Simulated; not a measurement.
# Ni2S8Cr4, PBE: a self-consistent calculation at fixed positions

Program: an electronic-structure code (development build), plane waves with its own PAW datasets. The cell is a crystal's, with a point defect. It was generated, and needn't be a real material. It carries a charge of -1 e.

## Input

Lengths are in Å, energies in eV and positions fractional. Keys for the starting density, mixing and convergence are left out.

```yaml
crystal:
  lattice:
    - [2.872022, 1.691439, 5.540738]
    - [5.903482, 0.016775, 0.018019]
    - [0.019317, 6.760539, -0.008346]
  atoms:
    - { symbol: Ni, position: [0.982324, 0.515376, 0.281664], spin: 2.0 }
    - { symbol: Ni, position: [0.98266, 0.508964, 0.732273], spin: 2.0 }
    - { symbol: S, position: [0.455756, 0.773034, 0.907398] }
    - { symbol: Cr, position: [0.49112, 0.754067, 0.379849], spin: 3.0 }
    - { symbol: Cr, position: [0.501639, 0.187586, 0.624887], spin: -3.0 }
    - { symbol: Cr, position: [0.4965, 0.242562, 0.122071], spin: -3.0 }
    - { symbol: S, position: [0.73467, 0.500964, 0.553212] }
    - { symbol: S, position: [0.743513, 0.475429, 0.040089] }
    - { symbol: S, position: [0.264548, 0.535961, 0.902214] }
    - { symbol: S, position: [0.263864, 0.526728, 0.429884] }
    - { symbol: S, position: [0.777119, 0.938962, 0.332003] }
    - { symbol: S, position: [0.750926, 0.93588, 0.802843] }
    - { symbol: Cr, position: [0.290744, 0.998445, 0.147698], spin: -3.0 }
    - { symbol: S, position: [0.247056, 0.067259, 0.671756] }
kpoints:
  mp_grid: { grid: [3, 4, 3], shift: [0.5, 0.5, 0.5] }
magnetization:
  spin_polarized: true
scf:
  occupations: { method: fermi_dirac, width: 0.1265 }
hamiltonian:
  pseudopotentials: { kind: paw }
  xc: pbe
total_charge: -1
basis:
  ecutwfc: 420
```

## Result

- Free energy: -32395.3211 eV per cell, -2313.9515 eV per atom (its zero depends on the PAW datasets)
- Energy extrapolated to zero smearing: -32395.1124 eV per cell
- Valence electrons: 141
- k-points at the start of the run: 18
- Spin: collinear
- Total spin moment of the cell: about -3.5 μB

Electrons near each atom are the smooth valence density's integral over a sphere (radii in Å: Ni 1.38, S 1.32, Cr 1.40). The spheres may overlap, only waves up to 11 Å⁻¹ are summed, and the values aren't ionic charges. The spin moments are the program's own, from other spheres that don't overlap.

| Atom | Electrons | Spin moment, μB |
|---|---|---|
| Ni 1 | 17.97 | 0.28 |
| Ni 2 | 18.01 | 0.45 |
| S 3 | 6.18 | -0.05 |
| Cr 4 | 13.77 | -1.99 |
| Cr 5 | 14.01 | -1.80 |
| Cr 6 | 13.45 | -2.43 |
| S 7 | 5.63 | 0.07 |
| S 8 | 5.45 | 0.09 |
| S 9 | 5.46 | 0.07 |
| S 10 | 5.55 | 0.07 |
| S 11 | 5.50 | 0.06 |
| S 12 | 5.50 | 0.10 |
| Cr 13 | 14.12 | 1.77 |
| S 14 | 5.66 | 0.06 |

Long-wave Fourier components of the smooth valence density, as the integral over the cell of the density times exp(-iG·r), in electrons:

| h k l | d, Å | Re | Im |
|---|---|---|---|
| 0 0 1 | 6.470 | -6.04 | -9.75 |
| 1 0 0 | 5.534 | -12.2 | -5.62 |
| 0 1 0 | 5.235 | -19.5 | -1.30 |
| 1 1 0 | 5.182 | -40.3 | -1.90 |
| 1 0 1 | 4.979 | -7.39 | 1.23 |
| 1 1 1 | 4.362 | -3.54 | -2.44 |
| 0 1 -1 | 4.354 | 0.47 | -2.06 |
| 0 1 1 | 3.835 | 13.5 | -9.69 |
| 1 1 -1 | 3.788 | 16.6 | 1.97 |
| 1 0 -1 | 3.708 | 3.83 | -13.0 |
| 0 0 2 | 3.235 | -25.0 | -10.7 |
| 1 0 2 | 3.231 | -35.5 | 11.5 |
| 1 -1 0 | 3.146 | -32.8 | -18.4 |
| 1 -1 1 | 3.145 | 1.62 | -9.74 |

This state isn't known to be the ground state.
